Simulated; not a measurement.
# O4Fe2, PBE with spin-orbit coupling: a self-consistent calculation at fixed positions

Program: an electronic-structure code (development build), plane waves with its own PAW datasets. The cell is a known structure type with other elements put in, at an estimated volume. It was generated, and needn't be a real material.

## Input

Lengths are in Å, energies in eV and positions fractional. Keys for the starting density, mixing and convergence are left out.

```yaml
crystal:
  lattice:
    - [3.34134, 0.0, 0.0]
    - [0.0, 3.34134, 0.0]
    - [0.0, 0.0, 4.820714]
  atoms:
    - { symbol: O, position: [0.0, 0.5, 0.0484] }
    - { symbol: O, position: [0.0, 0.5, 0.5484] }
    - { symbol: O, position: [0.5, 0.0, 0.4516] }
    - { symbol: O, position: [0.5, 0.0, 0.9516] }
    - { symbol: Fe, position: [0.0, 0.0, 0.0], spin: 4, spin_axis: [0.0, 0.0, 1.0] }
    - { symbol: Fe, position: [0.5, 0.5, 0.5], spin: -4, spin_axis: [0.0, 0.0, 1.0] }
kpoints:
  mp_grid: { grid: [5, 5, 4], shift: [0.5, 0.5, 0.0] }
magnetization:
  noncollinear: true
  spin_orbit: true
scf:
  occupations: { method: fermi_dirac }
hamiltonian:
  pseudopotentials: { kind: paw_fr }
  xc: pbe
basis:
  ecutwfc: 420
```

## Result

- Free energy: -11223.9490 eV per cell, -1870.6582 eV per atom (its zero depends on the PAW datasets)
- Energy extrapolated to zero smearing: -11223.8742 eV per cell
- Valence electrons: 56
- k-points at the start of the run: 21
- Spin: spinor wavefunctions
- Total spin moment of the cell: about (0.0, 0.0, 0.0) μB

Electrons near each atom are the smooth valence density's integral over a sphere (radii in Å: O 0.95, Fe 1.40). The spheres may overlap, only waves up to 11 Å⁻¹ are summed, and the values aren't ionic charges. The spin moments are the program's own, under a smooth weight round each atom that overlaps its neighbours', so an atom can show some of a neighbour's spin and they needn't add up to the total.

| Atom | Electrons | Spin moment (x, y, z), μB |
|---|---|---|
| O 1 | 5.83 | 0.00, 0.00, 0.57 |
| O 2 | 5.83 | 0.00, 0.00, -0.57 |
| O 3 | 5.83 | 0.00, 0.00, -0.57 |
| O 4 | 5.83 | 0.00, 0.00, 0.57 |
| Fe 5 | 18.41 | 0.00, 0.00, 2.12 |
| Fe 6 | 18.41 | 0.00, 0.00, -2.12 |

Long-wave Fourier components of the smooth valence density, as its integral over the cell times exp(-iG·r), in electrons:

| h k l | d, Å | Re | Im |
|---|---|---|---|
| 0 1 1 | 2.746 | 21.3 | 0.00 |
| 0 1 -1 | 2.746 | 21.3 | 0.00 |
| 1 0 1 | 2.746 | 21.3 | 0.00 |
| 1 0 -1 | 2.746 | 21.3 | 0.00 |
| 0 0 2 | 2.410 | 31.9 | 0.00 |
| 1 1 0 | 2.363 | 4.61 | 0.00 |
| 1 -1 0 | 2.363 | 4.61 | 0.00 |
| 0 1 2 | 1.955 | 0.00 | 6.70 |
| 0 1 -2 | 1.955 | 0.00 | -6.70 |
| 1 0 2 | 1.955 | 0.00 | -6.70 |
| 1 0 -2 | 1.955 | 0.00 | 6.70 |
| 1 1 2 | 1.687 | 6.29 | 0.00 |
| 1 1 -2 | 1.687 | 6.29 | 0.00 |
| 1 -1 2 | 1.687 | 6.29 | 0.00 |

This state isn't known to be the ground state.
